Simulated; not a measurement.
# Ag2Sn2Dy2, r2SCAN: a self-consistent calculation at fixed positions

Program: an electronic-structure code (development build), plane waves with its own PAW datasets. The cell is strained, with displaced atoms. It was generated, and needn't be a real material.

## Input

Lengths are in Å, energies in eV and positions fractional. Keys for the starting density, mixing and convergence are left out.

```yaml
crystal:
  lattice:
    - [4.683978, 0.035296, -0.019198]
    - [-2.311422, 3.938618, -0.071035]
    - [-0.030106, -0.146014, 7.220859]
  atoms:
    - { symbol: Ag, position: [0.704551, 0.327038, 0.317592] }
    - { symbol: Ag, position: [0.346246, 0.616487, 0.792519] }
    - { symbol: Sn, position: [0.65066, 0.339674, 0.727806] }
    - { symbol: Sn, position: [0.345226, 0.696917, 0.245102] }
    - { symbol: Dy, position: [0.048793, 0.920959, 0.95799], spin: 5.0 }
    - { symbol: Dy, position: [0.028571, 0.991034, 0.452166], spin: 5.0 }
kpoints:
  mp_grid: { grid: [5, 5, 3], shift: [0.5, 0.0, 0.0] }
magnetization:
  spin_polarized: true
scf:
  occupations: { method: fermi_dirac }
hamiltonian:
  pseudopotentials: { kind: paw }
  xc: r2scan
basis:
  ecutwfc: 500
```

## Result

- Free energy: -48522.7189 eV per cell, -8087.1198 eV per atom (its zero depends on the PAW datasets)
- Energy extrapolated to zero smearing: -48522.6383 eV per cell
- Valence electrons: 106
- k-points at the start of the run: 38
- Spin: collinear
- Total spin moment of the cell: about 9.7 μB

Electrons near each atom are the smooth valence density's integral over a sphere (radii in Å: Ag 1.40, Sn 1.40, Dy 1.40). The spheres may overlap, only waves up to 11 Å⁻¹ are summed, and the values aren't ionic charges. The spin moments are the program's own, from other spheres that don't overlap.

| Atom | Electrons | Spin moment, μB |
|---|---|---|
| Ag 1 | 18.39 | 0.00 |
| Ag 2 | 18.40 | 0.00 |
| Sn 3 | 12.61 | -0.01 |
| Sn 4 | 12.56 | -0.01 |
| Dy 5 | 17.89 | 4.76 |
| Dy 6 | 17.89 | 4.79 |

Long-wave Fourier components of the smooth valence density, as the integral over the cell of the density times exp(-iG·r), in electrons:

| h k l | d, Å | Re | Im |
|---|---|---|---|
| 0 0 1 | 7.216 | -3.78 | 0.18 |
| 1 0 0 | 4.056 | 4.58 | -5.35 |
| 1 -1 0 | 4.003 | 2.36 | -11.1 |
| 0 1 0 | 3.954 | 1.17 | 5.73 |
| 0 0 2 | 3.608 | -16.3 | 29.9 |
| 1 0 -1 | 3.578 | -8.74 | -6.82 |
| 0 1 -1 | 3.528 | 4.28 | 21.6 |
| 1 -1 1 | 3.522 | -4.24 | 10.6 |
| 1 0 1 | 3.495 | 8.37 | -16.3 |
| 1 -1 -1 | 3.480 | 4.96 | -5.47 |
| 0 1 1 | 3.409 | -6.15 | 7.56 |
| 1 0 -2 | 2.734 | 34.8 | -11.3 |
| 0 1 -2 | 2.720 | 36.4 | -0.05 |
| 1 -1 2 | 2.699 | 34.4 | -8.77 |

A later search on this cell and these settings reached a state 1.3 meV per atom lower, so the state above isn't the ground state. An open f shell has many self-consistent states, and a run often ends in a higher one.
